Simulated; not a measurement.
# CO4H4, revPBE0: a self-consistent calculation at fixed positions

Program: an electronic-structure code (development build), plane waves with its own PAW datasets. The system is an isolated atom, molecule or cluster in a periodic box.

## Input

Lengths are in Å, energies in eV and positions fractional. Keys for the starting density, mixing and convergence are left out.

```yaml
crystal:
  lattice:
    - [12.21754, 0.0, 0.0]
    - [0.0, 13.85945, 0.0]
    - [0.0, 0.0, 12.738764]
  atoms:
    - { symbol: C, position: [0.505618283, 0.490538939, 0.478267466] }
    - { symbol: O, position: [0.411980212, 0.492913376, 0.533159115] }
    - { symbol: H, position: [0.432236573, 0.46936079, 0.602755722] }
    - { symbol: O, position: [0.516215166, 0.578839969, 0.433791226] }
    - { symbol: H, position: [0.523081021, 0.63682651, 0.487804474] }
    - { symbol: O, position: [0.486220366, 0.428300369, 0.395123506] }
    - { symbol: H, position: [0.475792183, 0.36317349, 0.418854036] }
    - { symbol: O, position: [0.588019788, 0.474022698, 0.53194088] }
    - { symbol: H, position: [0.578129778, 0.460026687, 0.604876494] }
kpoints:
  mp_grid: { grid: [1, 1, 1], shift: [0, 0, 0] }
magnetization:
  spin_polarized: false
scf:
  occupations: { method: fermi_dirac }
hamiltonian:
  pseudopotentials: { kind: paw }
  xc: revpbe0
basis:
  ecutwfc: 420
```

## Result

- Free energy: -2585.8351 eV per cell, -287.3150 eV per atom (its zero depends on the PAW datasets)
- Valence electrons: 32
- k-points at the start of the run: 1
- Spin: not polarised

Electrons near each atom are the smooth valence density's integral over a sphere (radii in Å: C 1.06, O 0.95, H 0.66). The spheres may overlap, only waves up to 11 Å⁻¹ are summed, and the values aren't ionic charges.

| Atom | Electrons |
|---|---|
| C 1 | 6.40 |
| O 2 | 6.11 |
| H 3 | 1.05 |
| O 4 | 6.02 |
| H 5 | 0.83 |
| O 6 | 6.06 |
| H 7 | 1.07 |
| O 8 | 6.27 |
| H 9 | 1.08 |

Long-wave Fourier components of the smooth valence density, as its integral over the cell times exp(-iG·r), in electrons:

| h k l | d, Å | Re | Im |
|---|---|---|---|
| 0 1 0 | 13.860 | -29.4 | -1.55 |
| 0 0 1 | 12.739 | -28.8 | -3.89 |
| 1 0 0 | 12.217 | -29.1 | 0.22 |
| 0 1 1 | 9.379 | 26.2 | 4.10 |
| 0 1 -1 | 9.379 | 26.8 | -1.98 |
| 1 1 0 | 9.165 | 26.4 | 1.15 |
| 1 -1 0 | 9.165 | 26.9 | -1.44 |
| 1 0 1 | 8.818 | 26.0 | 3.93 |
| 1 0 -1 | 8.818 | 26.1 | -4.50 |
| 1 1 1 | 7.440 | -23.4 | -3.62 |
| 1 1 -1 | 7.440 | -24.1 | 2.37 |
| 1 -1 1 | 7.440 | -24.4 | -2.73 |
| 1 -1 -1 | 7.440 | -23.8 | 4.80 |
| 0 2 0 | 6.930 | 22.7 | 3.05 |

This state isn't known to be the ground state.
